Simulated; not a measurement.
# Se4P4F4, r2SCAN: a self-consistent calculation at fixed positions

Program: an electronic-structure code (development build), plane waves with its own PAW datasets. The cell is a known structure type with other elements put in, then strained and with its atoms displaced. It was generated, and needn't be a real material.

## Input

Lengths are in Å, energies in eV and positions fractional. Keys for the starting density, mixing and convergence are left out.

```yaml
crystal:
  lattice:
    - [9.614792, 0.11936, 0.033032]
    - [0.076033, 6.227225, 0.065455]
    - [0.013597, 0.042296, 3.999768]
  atoms:
    - { symbol: Se, position: [0.417108, 0.23239, 0.26504] }
    - { symbol: Se, position: [0.575831, 0.77736, 0.691735] }
    - { symbol: Se, position: [0.903653, 0.266957, 0.237684] }
    - { symbol: Se, position: [0.081131, 0.729145, 0.706575] }
    - { symbol: P, position: [0.146089, 0.033288, 0.246035] }
    - { symbol: P, position: [0.819577, 0.945684, 0.785645] }
    - { symbol: P, position: [0.669984, 0.453939, 0.234858] }
    - { symbol: P, position: [0.342734, 0.513488, 0.769489] }
    - { symbol: F, position: [0.463706, 0.113446, 0.796646] }
    - { symbol: F, position: [0.52358, 0.90358, 0.26417] }
    - { symbol: F, position: [0.965712, 0.433734, 0.735631] }
    - { symbol: F, position: [0.031595, 0.60989, 0.177507] }
kpoints:
  mp_grid: { grid: [2, 3, 5], shift: [0.5, 0.0, 0.0] }
magnetization:
  spin_polarized: false
scf:
  occupations: { method: methfessel_paxton, width: 0.2115 }
  lower_state_search: "off"
hamiltonian:
  pseudopotentials: { kind: paw }
  xc: r2scan
basis:
  ecutwfc: 500
```

## Result

- Free energy: -28174.5014 eV per cell, -2347.8751 eV per atom (its zero depends on the PAW datasets)
- Energy extrapolated to zero smearing: -28174.5039 eV per cell
- Valence electrons: 112
- k-points at the start of the run: 15
- Spin: not polarised

Electrons near each atom are the smooth valence density's integral over a sphere (radii in Å: Se 1.40, P 1.39, F 0.96). The spheres may overlap, only waves up to 11 Å⁻¹ are summed, and the values aren't ionic charges.

| Atom | Electrons |
|---|---|
| Se 1 | 14.69 |
| Se 2 | 14.77 |
| Se 3 | 14.60 |
| Se 4 | 14.65 |
| P 5 | 3.96 |
| P 6 | 3.88 |
| P 7 | 3.97 |
| P 8 | 3.95 |
| F 9 | 6.70 |
| F 10 | 6.71 |
| F 11 | 6.67 |
| F 12 | 6.69 |

Long-wave Fourier components of the smooth valence density, as its integral over the cell times exp(-iG·r), in electrons:

| h k l | d, Å | Re | Im |
|---|---|---|---|
| 1 0 0 | 9.613 | -0.92 | 0.88 |
| 0 1 0 | 6.225 | -0.26 | 0.47 |
| 1 1 0 | 5.284 | -19.0 | 2.76 |
| 1 -1 0 | 5.167 | -20.6 | -2.84 |
| 2 0 0 | 4.806 | 43.6 | 2.51 |
| 0 0 1 | 3.999 | -3.41 | -0.91 |
| 2 1 0 | 3.850 | 45.5 | 2.64 |
| 2 -1 0 | 3.760 | -44.7 | -4.98 |
| 1 0 1 | 3.701 | 4.83 | 0.81 |
| 1 0 -1 | 3.684 | 2.33 | -0.84 |
| 0 1 1 | 3.397 | -35.0 | -7.91 |
| 0 1 -1 | 3.333 | 32.4 | -4.59 |
| 1 1 1 | 3.222 | -6.03 | -0.67 |
| 3 0 0 | 3.204 | -3.97 | -2.97 |

This state isn't known to be the ground state.
